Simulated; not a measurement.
# BaMnO3, r2SCAN: a self-consistent calculation at fixed positions

Program: an electronic-structure code (development build), plane waves with its own PAW datasets. The cell is a known structure type with other elements put in, at an estimated volume. It was generated, and needn't be a real material.

## Input

Lengths are in Å, energies in eV and positions fractional. Keys for the starting density, mixing and convergence are left out.

```yaml
crystal:
  lattice:
    - [3.9817438, 0.0, 0.0]
    - [0.01118888, 3.9817238, 0.0]
    - [0.01118888, 0.01115888, 3.9817138]
  atoms:
    - { symbol: Ba, position: [0.0, 0.0, 0.0] }
    - { symbol: Mn, position: [0.4872, 0.4872, 0.4872] }
    - { symbol: O, position: [0.5109, 0.5109, 0.0193] }
    - { symbol: O, position: [0.0193, 0.5109, 0.5109] }
    - { symbol: O, position: [0.5109, 0.0193, 0.5109] }
kpoints:
  mp_grid: { grid: [5, 5, 5], shift: [0.0, 0.0, 0.0] }
magnetization:
  spin_polarized: false
scf:
  occupations: { method: tetrahedron }
  lower_state_search: "off"
hamiltonian:
  pseudopotentials: { kind: paw }
  xc: r2scan
basis:
  ecutwfc: 500
```

## Result

- Free energy: -11576.7897 eV per cell, -2315.3579 eV per atom (its zero depends on the PAW datasets)
- Valence electrons: 43
- k-points at the start of the run: 19
- Spin: not polarised

Electrons near each atom are the smooth valence density's integral over a sphere (radii in Å: Ba 1.40, Mn 1.40, O 0.95). The spheres may overlap, only waves up to 11 Å⁻¹ are summed, and the values aren't ionic charges.

| Atom | Electrons |
|---|---|
| Ba 1 | 7.42 |
| Mn 2 | 15.29 |
| O 3 | 5.67 |
| O 4 | 5.67 |
| O 5 | 5.67 |

Long-wave Fourier components of the smooth valence density, as the integral over the cell of the density times exp(-iG·r), in electrons:

| h k l | d, Å | Re | Im |
|---|---|---|---|
| 0 1 0 | 3.982 | -11.6 | -0.88 |
| 1 0 0 | 3.982 | -11.6 | -0.88 |
| 0 0 1 | 3.982 | -11.6 | -0.88 |
| 1 1 0 | 2.819 | 8.51 | 2.66 |
| 0 1 1 | 2.819 | 8.51 | 2.66 |
| 1 0 1 | 2.819 | 8.51 | 2.66 |
| 0 1 -1 | 2.812 | 8.51 | 0.00 |
| 1 0 -1 | 2.812 | 8.51 | 0.00 |
| 1 -1 0 | 2.812 | 8.51 | 0.00 |
| 1 1 1 | 2.305 | 3.98 | -4.87 |
| 1 1 -1 | 2.297 | 4.02 | -1.63 |
| 1 -1 1 | 2.297 | 4.02 | -1.63 |
| 1 -1 -1 | 2.297 | 4.02 | 1.63 |
| 0 2 0 | 1.991 | 17.0 | -0.35 |

This state isn't known to be the ground state. Spin polarisation was switched off, and a magnetic state may lie much lower.
